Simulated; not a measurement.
# Ir3Rb, PBE0: a self-consistent calculation at fixed positions

Program: an electronic-structure code (development build), plane waves with its own PAW datasets. The cell is a known structure type with other elements put in, at an estimated volume. It was generated, and needn't be a real material.

## Input

Lengths are in Å, energies in eV and positions fractional. Keys for the starting density, mixing and convergence are left out.

```yaml
crystal:
  lattice:
    - [4.40020393, 0.0, 0.0]
    - [0.0, 4.40020393, 0.0]
    - [0.0, 0.0, 4.40020393]
  atoms:
    - { symbol: Ir, position: [0.0, 0.5, 0.5], spin: 1.0 }
    - { symbol: Ir, position: [0.5, 0.0, 0.5], spin: 1.0 }
    - { symbol: Ir, position: [0.5, 0.5, 0.0], spin: 1.0 }
    - { symbol: Rb, position: [0.0, 0.0, 0.0] }
kpoints:
  mp_grid: { grid: [4, 4, 4], shift: [0, 0, 0] }
magnetization:
  spin_polarized: true
scf:
  occupations: { method: fermi_dirac }
hamiltonian:
  pseudopotentials: { kind: paw }
  xc: pbe0
basis:
  ecutwfc: 420
```

## Result

- Free energy: -39064.2733 eV per cell, -9766.0683 eV per atom (its zero depends on the PAW datasets)
- Energy extrapolated to zero smearing: -39064.2639 eV per cell
- Valence electrons: 60
- k-points at the start of the run: 10
- Spin: collinear
- Total spin moment of the cell: about 4.5 μB

Electrons near each atom are the smooth valence density's integral over a sphere (radii in Å: Ir 1.40, Rb 1.40). The spheres may overlap, only waves up to 11 Å⁻¹ are summed, and the values aren't ionic charges. The spin moments are the program's own, from other spheres that don't overlap.

| Atom | Electrons | Spin moment, μB |
|---|---|---|
| Ir 1 | 15.50 | 1.51 |
| Ir 2 | 15.50 | 1.51 |
| Ir 3 | 15.50 | 1.51 |
| Rb 4 | 7.67 | -0.01 |

Long-wave Fourier components of the smooth valence density, as its integral over the cell times exp(-iG·r), in electrons:

| h k l | d, Å | Re | Im |
|---|---|---|---|
| 0 0 1 | 4.400 | -6.98 | 0.00 |
| 0 1 0 | 4.400 | -6.98 | 0.00 |
| 1 0 0 | 4.400 | -6.98 | 0.00 |
| 0 1 1 | 3.111 | -5.94 | 0.00 |
| 0 1 -1 | 3.111 | -5.94 | 0.00 |
| 1 0 1 | 3.111 | -5.94 | 0.00 |
| 1 0 -1 | 3.111 | -5.94 | 0.00 |
| 1 1 0 | 3.111 | -5.94 | 0.00 |
| 1 -1 0 | 3.111 | -5.94 | 0.00 |
| 1 1 1 | 2.541 | 27.9 | 0.00 |
| 1 1 -1 | 2.541 | 27.9 | 0.00 |
| 1 -1 1 | 2.541 | 27.9 | 0.00 |
| 1 -1 -1 | 2.541 | 27.9 | 0.00 |
| 0 0 2 | 2.200 | 22.4 | 0.00 |

This state isn't known to be the ground state.
